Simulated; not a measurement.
# TeICl4Cs2Pd, PBE +U: a self-consistent calculation at fixed positions

Program: an electronic-structure code (development build), plane waves with its own PAW datasets. The cell is a crystal's, with a point defect. It was generated, and needn't be a real material.

## Input

Lengths are in Å, energies in eV and positions fractional. Keys for the starting density, mixing and convergence are left out.

```yaml
crystal:
  lattice:
    - [-3.835516, 4.047364, 4.377688]
    - [3.963065, -4.070807, 4.514498]
    - [3.777628, 4.01292, -4.398929]
  atoms:
    - { symbol: Te, position: [0.336947, 0.385854, 0.036377] }
    - { symbol: I, position: [0.661322, 0.677128, 0.012783] }
    - { symbol: Cl, position: [0.208901, 0.212748, 0.417928] }
    - { symbol: Cl, position: [0.198494, 0.821691, 0.00737] }
    - { symbol: Cl, position: [0.811047, 0.773746, 0.592782] }
    - { symbol: Cl, position: [0.791779, 0.168625, 0.018459] }
    - { symbol: Cs, position: [0.774352, 0.277245, 0.513645] }
    - { symbol: Cs, position: [0.246317, 0.714114, 0.485419] }
    - { symbol: Pd, position: [0.992573, 0.985234, 0.012538], spin: 1.0 }
kpoints:
  mp_grid: { grid: [3, 3, 3], shift: [0.0, 0.5, 0.5] }
magnetization:
  spin_polarized: true
scf:
  occupations: { method: fermi_dirac }
hamiltonian:
  pseudopotentials: { kind: paw }
  xc: pbe
  hubbard:
    sites: [{ species: Pd, l: d, u_eff: 3.2 }]
    projectors: all-electron-ortho-atomic
basis:
  ecutwfc: 420
```

## Result

- Free energy: -37131.8065 eV per cell, -4125.7563 eV per atom (its zero depends on the PAW datasets)
- Energy extrapolated to zero smearing: -37131.7403 eV per cell
- Valence electrons: 97
- k-points at the start of the run: 14
- Spin: collinear
- Total spin moment of the cell: about 0.9 μB

Electrons near each atom are the smooth valence density's integral over a sphere (radii in Å: Te 1.40, I 1.40, Cl 1.28, Cs 1.40, Pd 1.40). The spheres may overlap, only waves up to 11 Å⁻¹ are summed, and the values aren't ionic charges. The spin moments are the program's own, from other spheres that don't overlap.

| Atom | Electrons | Spin moment, μB |
|---|---|---|
| Te 1 | 13.94 | 0.36 |
| I 2 | 15.06 | 0.05 |
| Cl 3 | 6.27 | 0.02 |
| Cl 4 | 6.42 | 0.02 |
| Cl 5 | 6.23 | 0.03 |
| Cl 6 | 6.36 | 0.01 |
| Cs 7 | 6.70 | 0.00 |
| Cs 8 | 6.70 | 0.01 |
| Pd 9 | 17.90 | 0.01 |

Eigenvalues of the Hubbard occupation matrices (spin up; spin down):

- Pd 9 4d: 0.60 0.91 0.99 0.99 0.99; 0.61 0.92 0.98 0.99 0.99

Long-wave Fourier components of the smooth valence density, as its integral over the cell times exp(-iG·r), in electrons:

| h k l | d, Å | Re | Im |
|---|---|---|---|
| 0 1 -1 | 5.986 | 11.6 | 5.18 |
| 1 0 0 | 5.956 | 9.34 | 1.29 |
| 0 1 0 | 5.923 | 4.22 | 5.78 |
| 1 0 -1 | 5.754 | 8.39 | 1.01 |
| 1 -1 0 | 5.623 | 33.3 | 4.69 |
| 0 0 1 | 5.542 | 31.9 | -6.02 |
| 1 1 -1 | 4.445 | 13.3 | 4.70 |
| 1 -1 1 | 4.030 | 32.9 | 0.16 |
| 1 -1 -1 | 3.869 | 28.4 | 7.54 |
| 0 2 -1 | 3.529 | 16.6 | 5.05 |
| 1 1 0 | 3.497 | 13.3 | 2.90 |
| 2 0 -1 | 3.446 | 10.3 | -3.15 |
| 1 1 -2 | 3.438 | 10.1 | 2.90 |
| 1 -2 1 | 3.354 | -6.31 | -6.23 |

This state isn't known to be the ground state.
